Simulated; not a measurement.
# CdCl6K2, PBE: a self-consistent calculation at fixed positions

Program: an electronic-structure code (development build), plane waves with its own PAW datasets. The cell is a known structure type with other elements put in, then strained and with its atoms displaced. It was generated, and needn't be a real material.

## Input

Lengths are in Å, energies in eV and positions fractional. Keys for the starting density, mixing and convergence are left out.

```yaml
crystal:
  lattice:
    - [-0.003477, 5.147857, 5.19166]
    - [5.189326, -0.034191, 5.222374]
    - [5.184951, 5.174196, -0.029816]
  atoms:
    - { symbol: Cd, position: [0.99384, 0.003624, 0.006197] }
    - { symbol: Cl, position: [0.753253, 0.246015, 0.761058] }
    - { symbol: Cl, position: [0.766556, 0.238073, 0.23851] }
    - { symbol: Cl, position: [0.231575, 0.762159, 0.245148] }
    - { symbol: Cl, position: [0.23933, 0.756113, 0.773045] }
    - { symbol: Cl, position: [0.770138, 0.755027, 0.245959] }
    - { symbol: Cl, position: [0.235921, 0.239354, 0.76685] }
    - { symbol: K, position: [0.758162, 0.74725, 0.75245] }
    - { symbol: K, position: [0.250217, 0.247358, 0.258086] }
kpoints:
  mp_grid: { grid: [3, 3, 3], shift: [0.5, 0.0, 0.5] }
magnetization:
  spin_polarized: false
scf:
  occupations: { method: fermi_dirac }
  lower_state_search: "off"
hamiltonian:
  pseudopotentials: { kind: paw }
  xc: pbe
basis:
  ecutwfc: 420
```

## Result

- Free energy: -17816.4532 eV per cell, -1979.6059 eV per atom (its zero depends on the PAW datasets)
- Energy extrapolated to zero smearing: -17816.2888 eV per cell
- Valence electrons: 80
- k-points at the start of the run: 14
- Spin: not polarised

Electrons near each atom are the smooth valence density's integral over a sphere (radii in Å: Cd 1.40, Cl 1.28, K 1.40). The spheres may overlap, only waves up to 11 Å⁻¹ are summed, and the values aren't ionic charges.

| Atom | Electrons |
|---|---|
| Cd 1 | 18.86 |
| Cl 2 | 6.11 |
| Cl 3 | 6.14 |
| Cl 4 | 6.13 |
| Cl 5 | 6.12 |
| Cl 6 | 6.13 |
| Cl 7 | 6.12 |
| K 8 | 7.77 |
| K 9 | 7.77 |

Long-wave Fourier components of the smooth valence density, as its integral over the cell times exp(-iG·r), in electrons:

| h k l | d, Å | Re | Im |
|---|---|---|---|
| 0 1 0 | 6.027 | 19.5 | -0.40 |
| 0 0 1 | 6.020 | 20.1 | -0.77 |
| 1 0 0 | 5.979 | 21.1 | 0.67 |
| 1 1 1 | 5.974 | 20.4 | -0.48 |
| 1 1 0 | 5.222 | 14.4 | 0.67 |
| 0 1 1 | 5.189 | 14.4 | -1.39 |
| 1 0 1 | 5.178 | 14.3 | -0.76 |
| 0 1 -1 | 3.698 | 17.9 | 0.85 |
| 1 2 1 | 3.681 | 17.9 | -0.82 |
| 1 0 -1 | 3.680 | 18.0 | 1.50 |
| 1 -1 0 | 3.668 | 17.9 | -0.23 |
| 1 1 2 | 3.662 | 17.9 | -1.75 |
| 2 1 1 | 3.655 | 18.0 | -0.96 |
| 1 2 0 | 3.155 | 12.5 | -0.13 |

This state isn't known to be the ground state.
